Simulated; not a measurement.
# Cd4TeO3, ωPBEh: a self-consistent calculation at fixed positions

Program: an electronic-structure code (development build), plane waves with its own PAW datasets. The cell is a crystal's, with a point defect. It was generated, and needn't be a real material.

## Input

Lengths are in Å, energies in eV and positions fractional. Keys for the starting density, mixing and convergence are left out.

```yaml
crystal:
  lattice:
    - [-4.886317, 0.008547, 0.00677]
    - [-0.00677, 0.02369, 4.894235]
    - [2.431227, 4.914303, 2.467423]
  atoms:
    - { symbol: Cd, position: [0.002735, 0.989876, 0.029334] }
    - { symbol: Cd, position: [0.498662, 0.474189, 0.004403] }
    - { symbol: Cd, position: [0.754594, 0.766408, 0.522925] }
    - { symbol: Cd, position: [0.214796, 0.271628, 0.468355] }
    - { symbol: Te, position: [0.739745, 0.268249, 0.494198] }
    - { symbol: O, position: [0.245951, 0.765393, 0.44386] }
    - { symbol: O, position: [0.028247, 0.513886, 0.997126] }
    - { symbol: O, position: [0.492254, 0.989048, 0.029497] }
kpoints:
  mp_grid: { grid: [3, 3, 2], shift: [0, 0, 0] }
magnetization:
  spin_polarized: false
scf:
  occupations: { method: methfessel_paxton, width: 0.1024 }
hamiltonian:
  pseudopotentials: { kind: paw }
  xc: wpbeh
basis:
  ecutwfc: 420
```

## Result

The hybrid ran on the mesh above. Its free energy and density were then corrected to a 4×4×4 mesh, by adding the change that a PBE run showed between the two meshes.

- Free energy: -41698.5136 eV per cell, -5212.3142 eV per atom (its zero depends on the PAW datasets)
- Valence electrons: 114
- k-points at the start of the run: 10
- Spin: not polarised

Electrons near each atom are the smooth valence density's integral over a sphere (radii in Å: Cd 1.40, Te 1.40, O 0.95). The spheres may overlap, only waves up to 11 Å⁻¹ are summed, and the values aren't ionic charges.

| Atom | Electrons |
|---|---|
| Cd 1 | 18.86 |
| Cd 2 | 18.79 |
| Cd 3 | 19.03 |
| Cd 4 | 19.00 |
| Te 5 | 14.95 |
| O 6 | 5.65 |
| O 7 | 5.62 |
| O 8 | 5.57 |

Long-wave Fourier components of the smooth valence density, as its integral over the cell times exp(-iG·r), in electrons:

| h k l | d, Å | Re | Im |
|---|---|---|---|
| 0 0 1 | 4.907 | -6.79 | -7.77 |
| 0 1 1 | 4.397 | -2.62 | 3.04 |
| 1 0 0 | 4.380 | 3.33 | 5.56 |
| 1 0 -1 | 4.368 | 3.38 | -7.19 |
| 0 1 0 | 4.363 | -1.12 | -7.42 |
| 1 1 0 | 3.463 | 5.80 | 3.67 |
| 1 -1 -1 | 3.453 | 5.83 | -5.71 |
| 1 1 1 | 2.841 | 28.8 | 0.40 |
| 1 -1 -2 | 2.830 | 29.3 | 7.02 |
| 1 -1 0 | 2.818 | 28.7 | 0.81 |
| 1 1 -1 | 2.817 | 29.7 | 6.68 |
| 0 1 2 | 2.732 | 4.63 | -11.8 |
| 1 0 1 | 2.723 | -8.21 | -7.81 |
| 1 0 -2 | 2.714 | -8.40 | 5.92 |

This state isn't known to be the ground state.
